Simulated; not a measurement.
# ReN2F6, a composed functional: a self-consistent calculation at fixed positions

Program: an electronic-structure code (development build), plane waves with its own PAW datasets. The cell is disordered. It was generated, and needn't be a real material.

## Input

Lengths are in Å, energies in eV and positions fractional. Keys for the starting density, mixing and convergence are left out.

```yaml
crystal:
  lattice:
    - [6.389396, -0.311687, -0.229466]
    - [1.165247, 5.848865, 0.720187]
    - [-0.818996, 0.958794, 4.415629]
  atoms:
    - { symbol: Re, position: [0.218397, 0.578896, 0.93873] }
    - { symbol: "N", position: [0.387881, 0.973592, 0.488334] }
    - { symbol: "N", position: [0.743475, 0.786244, 0.438566] }
    - { symbol: F, position: [0.102068, 0.275319, 0.499978] }
    - { symbol: F, position: [0.835395, 0.152052, 0.204024] }
    - { symbol: F, position: [0.822494, 0.368547, 0.701438] }
    - { symbol: F, position: [0.672777, 0.709343, 0.948184] }
    - { symbol: F, position: [0.122344, 0.075181, 0.000708] }
    - { symbol: F, position: [0.484708, 0.298424, 0.632734] }
kpoints:
  mp_grid: { grid: [3, 3, 4], shift: [0.0, 0.0, 0.0] }
magnetization:
  spin_polarized: false
scf:
  occupations: { method: fermi_dirac }
  lower_state_search: "off"
hamiltonian:
  pseudopotentials: { kind: paw }
  xc: { exchange: r2scan, correlation: pbesol }
basis:
  ecutwfc: 500
```

## Result

- Free energy: -16493.7456 eV per cell, -1832.6384 eV per atom (its zero depends on the PAW datasets)
- Energy extrapolated to zero smearing: -16493.5566 eV per cell
- Valence electrons: 67
- k-points at the start of the run: 19
- Spin: not polarised

Electrons near each atom are the smooth valence density's integral over a sphere (radii in Å: Re 1.40, N 1.02, F 0.96). The spheres may overlap, only waves up to 11 Å⁻¹ are summed, and the values aren't ionic charges.

| Atom | Electrons |
|---|---|
| Re 1 | 12.45 |
| N 2 | 3.88 |
| N 3 | 3.87 |
| F 4 | 6.44 |
| F 5 | 6.39 |
| F 6 | 6.40 |
| F 7 | 6.46 |
| F 8 | 6.46 |
| F 9 | 6.45 |

Long-wave Fourier components of the smooth valence density, as its integral over the cell times exp(-iG·r), in electrons:

| h k l | d, Å | Re | Im |
|---|---|---|---|
| 1 0 0 | 6.088 | 5.57 | -2.06 |
| 0 1 0 | 5.619 | -4.69 | -9.11 |
| 1 1 0 | 4.672 | -0.52 | -5.74 |
| 0 0 1 | 4.231 | 3.84 | 8.71 |
| 0 1 1 | 4.082 | -2.80 | 0.06 |
| 1 0 -1 | 4.038 | 2.26 | -0.47 |
| 1 -1 0 | 3.740 | 2.67 | 9.56 |
| 1 -1 -1 | 3.573 | -5.64 | 10.3 |
| 1 1 1 | 3.233 | 8.81 | 0.93 |
| 1 0 1 | 3.095 | 7.64 | -8.47 |
| 1 1 -1 | 3.047 | 9.47 | 3.76 |
| 2 0 0 | 3.044 | -12.0 | -5.48 |
| 2 1 0 | 2.963 | 12.0 | -9.07 |
| 0 1 -1 | 2.948 | -3.79 | 22.6 |

This state isn't known to be the ground state.
